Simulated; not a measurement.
# Tl2Au2Sb2Se6, r2SCAN: a self-consistent calculation at fixed positions

Program: an electronic-structure code (development build), plane waves with its own PAW datasets. The cell is a known structure type with other elements put in, at an estimated volume. It was generated, and needn't be a real material.

## Input

Lengths are in Å, energies in eV and positions fractional. Keys for the starting density, mixing and convergence are left out.

```yaml
crystal:
  lattice:
    - [6.165339, 3.610302, 0.0]
    - [6.165339, -3.610302, 0.0]
    - [-1.950992, -3.610302, -7.247375]
  atoms:
    - { symbol: Tl, position: [0.0527, 0.28499, 0.76771] }
    - { symbol: Tl, position: [0.9473, 0.71501, 0.23229] }
    - { symbol: Au, position: [0.2386, 0.7614, 0.0] }
    - { symbol: Au, position: [0.7614, 0.2386, 0.0] }
    - { symbol: Sb, position: [0.3787, 0.0303, 0.3484] }
    - { symbol: Sb, position: [0.6213, 0.9697, 0.6516] }
    - { symbol: Se, position: [0.42261, 0.2355, 0.18711] }
    - { symbol: Se, position: [0.57739, 0.7645, 0.81289] }
    - { symbol: Se, position: [0.99352, 0.80697, 0.67271] }
    - { symbol: Se, position: [0.52032, 0.67919, 0.32729] }
    - { symbol: Se, position: [0.00648, 0.19303, 0.32729] }
    - { symbol: Se, position: [0.47968, 0.32081, 0.67271] }
kpoints:
  mp_grid: { grid: [4, 3, 3], shift: [0.5, 0.5, 0.5] }
magnetization:
  spin_polarized: false
scf:
  occupations: { method: fermi_dirac }
  lower_state_search: "off"
hamiltonian:
  pseudopotentials: { kind: paw }
  xc: r2scan
basis:
  ecutwfc: 500
```

## Result

- Free energy: -95107.1115 eV per cell, -7925.5926 eV per atom (its zero depends on the PAW datasets)
- Energy extrapolated to zero smearing: -95107.1114 eV per cell
- Valence electrons: 190
- k-points at the start of the run: 18
- Spin: not polarised

Electrons near each atom are the smooth valence density's integral over a sphere (radii in Å: Tl 1.40, Au 1.40, Sb 1.40, Se 1.40). The spheres may overlap, only waves up to 11 Å⁻¹ are summed, and the values aren't ionic charges.

| Atom | Electrons |
|---|---|
| Tl 1 | 11.13 |
| Tl 2 | 11.13 |
| Au 3 | 17.87 |
| Au 4 | 17.87 |
| Sb 5 | 14.15 |
| Sb 6 | 14.15 |
| Se 7 | 15.29 |
| Se 8 | 15.29 |
| Se 9 | 15.33 |
| Se 10 | 15.33 |
| Se 11 | 15.33 |
| Se 12 | 15.33 |

Long-wave Fourier components of the smooth valence density, as its integral over the cell times exp(-iG·r), in electrons:

| h k l | d, Å | Re | Im |
|---|---|---|---|
| 0 0 1 | 7.247 | 5.52 | 0.00 |
| 0 1 0 | 5.978 | 22.9 | 0.00 |
| 1 0 -1 | 5.978 | 22.9 | 0.00 |
| 1 1 0 | 5.953 | 2.90 | 0.00 |
| 0 1 1 | 5.423 | -20.5 | 0.00 |
| 1 0 0 | 5.423 | -20.5 | 0.00 |
| 1 1 -1 | 5.330 | 47.3 | 0.00 |
| 1 1 1 | 4.106 | 8.01 | 0.00 |
| 0 1 -1 | 4.081 | 1.52 | 0.00 |
| 1 0 -2 | 4.081 | 1.52 | 0.00 |
| 0 0 2 | 3.624 | -40.0 | 0.00 |
| 1 -1 -1 | 3.610 | -14.3 | 0.00 |
| 0 1 2 | 3.578 | -10.9 | 0.00 |
| 1 0 1 | 3.578 | -10.9 | 0.00 |

This state isn't known to be the ground state.
